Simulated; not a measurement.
# PdNaBa4O8, r2SCAN +U: a self-consistent calculation at fixed positions

Program: an electronic-structure code (development build), plane waves with its own PAW datasets. The cell is a known structure type with other elements put in, then strained and with its atoms displaced. It was generated, and needn't be a real material.

## Input

Lengths are in Å, energies in eV and positions fractional. Keys for the starting density, mixing and convergence are left out.

```yaml
crystal:
  lattice:
    - [0.041803, 5.723936, 0.001964]
    - [6.039695, 0.041803, 0.047687]
    - [2.978955, 2.880324, -7.849413]
  atoms:
    - { symbol: Pd, position: [0.015894, 0.008727, 0.983368] }
    - { symbol: Na, position: [0.521135, 0.489977, 0.989588] }
    - { symbol: Ba, position: [0.624347, 0.119264, 0.746081] }
    - { symbol: Ba, position: [0.139944, 0.590244, 0.756738] }
    - { symbol: Ba, position: [0.381577, 0.889595, 0.241579] }
    - { symbol: Ba, position: [0.85554, 0.383117, 0.248142] }
    - { symbol: O, position: [0.355788, 0.356043, 0.300694] }
    - { symbol: O, position: [0.63976, 0.671042, 0.696115] }
    - { symbol: O, position: [0.251415, 0.276341, 0.476156] }
    - { symbol: O, position: [0.752577, 0.738504, 0.521909] }
    - { symbol: O, position: [0.259551, 0.234408, 0.002916] }
    - { symbol: O, position: [0.225809, 0.775864, 0.006192] }
    - { symbol: O, position: [0.781144, 0.760962, 0.999348] }
    - { symbol: O, position: [0.758582, 0.263758, 0.99186] }
kpoints:
  mp_grid: { grid: [4, 3, 3], shift: [0.0, 0.5, 0.0] }
magnetization:
  spin_polarized: false
scf:
  occupations: { method: gaussian, width: 0.1942 }
  lower_state_search: "off"
hamiltonian:
  pseudopotentials: { kind: paw }
  xc: r2scan
  hubbard:
    projectors: atomic
    sites: [{ species: Pd, l: d, u: 3.63, j: 0.46 }]
basis:
  ecutwfc: 500
```

## Result

- Free energy: -36883.0654 eV per cell, -2634.5047 eV per atom (its zero depends on the PAW datasets)
- Energy extrapolated to zero smearing: -36882.9716 eV per cell
- Valence electrons: 115
- k-points at the start of the run: 19
- Spin: not polarised

Electrons near each atom are the smooth valence density's integral over a sphere (radii in Å: Pd 1.40, Na 1.40, Ba 1.40, O 0.95). The spheres may overlap, only waves up to 11 Å⁻¹ are summed, and the values aren't ionic charges.

| Atom | Electrons |
|---|---|
| Pd 1 | 17.91 |
| Na 2 | 8.94 |
| Ba 3 | 7.31 |
| Ba 4 | 7.34 |
| Ba 5 | 7.32 |
| Ba 6 | 7.33 |
| O 7 | 5.77 |
| O 8 | 5.78 |
| O 9 | 5.70 |
| O 10 | 5.70 |
| O 11 | 5.64 |
| O 12 | 5.68 |
| O 13 | 5.64 |
| O 14 | 5.64 |

Eigenvalues of the Hubbard occupation matrices (for one spin):

- Pd 1 4d: 0.70 0.95 0.96 0.98 0.99

Long-wave Fourier components of the smooth valence density, as its integral over the cell times exp(-iG·r), in electrons:

| h k l | d, Å | Re | Im |
|---|---|---|---|
| 0 0 1 | 7.873 | 34.3 | 2.20 |
| 0 1 0 | 5.668 | 0.89 | -2.11 |
| 0 1 1 | 5.609 | 2.87 | -0.38 |
| 1 0 0 | 5.380 | 1.17 | -0.32 |
| 1 0 1 | 5.378 | 2.45 | 0.29 |
| 1 1 1 | 4.184 | 20.9 | -2.24 |
| 1 -1 0 | 4.125 | 21.0 | -3.37 |
| 0 1 -1 | 3.993 | 18.9 | -2.26 |
| 0 0 2 | 3.937 | 23.0 | 3.29 |
| 0 1 2 | 3.931 | 19.8 | -0.17 |
| 1 0 -1 | 3.869 | 18.4 | -1.94 |
| 1 0 2 | 3.868 | 20.6 | 2.36 |
| 1 1 0 | 3.712 | 6.46 | -1.43 |
| 1 1 2 | 3.678 | 7.72 | 2.46 |

This state isn't known to be the ground state.
